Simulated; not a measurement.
# Ca4Si4Mg4, a composed functional: a self-consistent calculation at fixed positions

Program: an electronic-structure code (development build), plane waves with its own PAW datasets. The cell is a crystal's, with a point defect. It was generated, and needn't be a real material.

## Input

Lengths are in Å, energies in eV and positions fractional. Keys for the starting density, mixing and convergence are left out.

```yaml
crystal:
  lattice:
    - [7.636876, -0.036378, -0.008056]
    - [-0.021545, 4.597814, 0.016843]
    - [-0.008961, 0.031634, 8.604691]
  atoms:
    - { symbol: Ca, position: [0.994148, 0.23601, 0.679384] }
    - { symbol: Ca, position: [0.47392, 0.784599, 0.178075] }
    - { symbol: Ca, position: [0.52863, 0.275653, 0.815264] }
    - { symbol: Ca, position: [0.980834, 0.761649, 0.317015] }
    - { symbol: Si, position: [0.270707, 0.258692, 0.383447] }
    - { symbol: Mg, position: [0.231139, 0.739815, 0.874839] }
    - { symbol: Si, position: [0.757685, 0.234319, 0.094219] }
    - { symbol: Si, position: [0.745104, 0.738122, 0.598376] }
    - { symbol: Si, position: [0.140415, 0.221753, 0.048423] }
    - { symbol: Mg, position: [0.38814, 0.759025, 0.562921] }
    - { symbol: Mg, position: [0.618362, 0.263072, 0.448625] }
    - { symbol: Mg, position: [0.860094, 0.765854, 0.935475] }
kpoints:
  mp_grid: { grid: [3, 4, 2], shift: [0.5, 0.5, 0.0] }
magnetization:
  spin_polarized: false
scf:
  occupations: { method: gaussian, width: 0.0635 }
  lower_state_search: "off"
hamiltonian:
  pseudopotentials: { kind: paw }
  xc: { exchange: pbe, correlation: pbe }
basis:
  ecutwfc: 420
```

## Result

- Free energy: -17508.4562 eV per cell, -1459.0380 eV per atom (its zero depends on the PAW datasets)
- Energy extrapolated to zero smearing: -17508.4499 eV per cell
- Valence electrons: 96
- k-points at the start of the run: 12
- Spin: not polarised

Electrons near each atom are the smooth valence density's integral over a sphere (radii in Å: Ca 1.40, Si 1.40, Mg 1.40). The spheres may overlap, only waves up to 11 Å⁻¹ are summed, and the values aren't ionic charges.

| Atom | Electrons |
|---|---|
| Ca 1 | 8.41 |
| Ca 2 | 8.39 |
| Ca 3 | 8.44 |
| Ca 4 | 8.37 |
| Si 5 | 3.06 |
| Mg 6 | 9.00 |
| Si 7 | 3.08 |
| Si 8 | 3.18 |
| Si 9 | 2.94 |
| Mg 10 | 8.94 |
| Mg 11 | 8.94 |
| Mg 12 | 8.91 |

Long-wave Fourier components of the smooth valence density, as the integral over the cell of the density times exp(-iG·r), in electrons:

| h k l | d, Å | Re | Im |
|---|---|---|---|
| 0 0 1 | 8.604 | -1.59 | 7.85 |
| 1 0 0 | 7.637 | -4.99 | 0.52 |
| 1 0 -1 | 5.717 | 3.92 | -2.65 |
| 1 0 1 | 5.706 | 10.0 | 1.05 |
| 0 1 0 | 4.598 | 2.06 | 11.9 |
| 0 0 2 | 4.302 | 2.97 | 9.38 |
| 0 1 1 | 4.067 | 7.12 | 7.52 |
| 0 1 -1 | 4.043 | -4.93 | 11.9 |
| 1 -1 0 | 3.955 | -8.95 | -4.75 |
| 1 1 0 | 3.922 | 12.1 | 4.58 |
| 2 0 0 | 3.818 | 12.5 | 6.38 |
| 1 0 -2 | 3.752 | -3.56 | -0.53 |
| 1 0 2 | 3.745 | -5.33 | 8.51 |
| 1 -1 -1 | 3.604 | 7.36 | -0.75 |

This state isn't known to be the ground state.
